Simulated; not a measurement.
# F6La2Br2Pd2, LDA: a self-consistent calculation at fixed positions

Program: an electronic-structure code (development build), plane waves with its own PAW datasets. The cell is a stack of two films. It was generated, and needn't be a real material.

## Input

Lengths are in Å, energies in eV and positions fractional. Keys for the starting density, mixing and convergence are left out.

```yaml
crystal:
  lattice:
    - [3.855584, -0.015853, 0.04008]
    - [0.842154, -3.391944, 0.020788]
    - [0.147165, -0.050237, 14.130828]
  atoms:
    - { symbol: F, position: [0.089483, 0.807406, 0.209196] }
    - { symbol: F, position: [0.570078, 0.574186, 0.450245] }
    - { symbol: F, position: [0.829962, 0.443387, 0.089043] }
    - { symbol: F, position: [0.334997, 0.186671, 0.329515] }
    - { symbol: La, position: [0.448233, 0.11865, 0.148529] }
    - { symbol: La, position: [0.949567, 0.876612, 0.389543] }
    - { symbol: F, position: [0.21222, 0.754197, 0.029944] }
    - { symbol: F, position: [0.70012, 0.501603, 0.2723] }
    - { symbol: Br, position: [0.494493, 0.774532, 0.69492] }
    - { symbol: Br, position: [0.501273, 0.768079, 0.932236] }
    - { symbol: Pd, position: [0.980245, 0.263077, 0.575553] }
    - { symbol: Pd, position: [0.992839, 0.259747, 0.814408] }
kpoints:
  mp_grid: { grid: [5, 5, 2], shift: [0.5, 0.5, 0.0] }
magnetization:
  spin_polarized: false
scf:
  occupations: { method: gaussian, width: 0.1786 }
  lower_state_search: "off"
hamiltonian:
  pseudopotentials: { kind: paw }
  xc: lda
basis:
  ecutwfc: 420
```

## Result

- Free energy: -35999.8588 eV per cell, -2999.9882 eV per atom (its zero depends on the PAW datasets)
- Energy extrapolated to zero smearing: -35999.8358 eV per cell
- Valence electrons: 114
- k-points at the start of the run: 26
- Spin: not polarised

Electrons near each atom are the smooth valence density's integral over a sphere (radii in Å: F 0.96, La 1.40, Br 1.40, Pd 1.40). The spheres may overlap, only waves up to 11 Å⁻¹ are summed, and the values aren't ionic charges.

| Atom | Electrons |
|---|---|
| F 1 | 6.78 |
| F 2 | 6.73 |
| F 3 | 6.74 |
| F 4 | 6.77 |
| La 5 | 8.33 |
| La 6 | 8.34 |
| F 7 | 6.79 |
| F 8 | 6.73 |
| Br 9 | 5.97 |
| Br 10 | 6.47 |
| Pd 11 | 17.03 |
| Pd 12 | 16.95 |

Long-wave Fourier components of the smooth valence density, as its integral over the cell times exp(-iG·r), in electrons:

| h k l | d, Å | Re | Im |
|---|---|---|---|
| 0 0 1 | 14.128 | -3.16 | -8.34 |
| 0 0 2 | 7.064 | -4.81 | -0.95 |
| 0 0 3 | 4.709 | -8.34 | -0.51 |
| 1 0 0 | 3.738 | 18.2 | 1.63 |
| 1 0 1 | 3.630 | -4.53 | 7.32 |
| 1 0 -1 | 3.597 | -2.57 | -19.3 |
| 0 0 4 | 3.532 | -5.64 | -20.0 |
| 0 1 0 | 3.388 | -5.82 | -12.1 |
| 1 0 2 | 3.329 | -1.38 | -3.52 |
| 0 1 1 | 3.300 | 14.6 | 9.56 |
| 0 1 -1 | 3.290 | -12.8 | 8.04 |
| 1 0 -2 | 3.279 | -1.59 | 4.67 |
| 0 1 2 | 3.063 | -5.43 | 7.92 |
| 0 1 -2 | 3.047 | -2.89 | 5.39 |

This state isn't known to be the ground state.
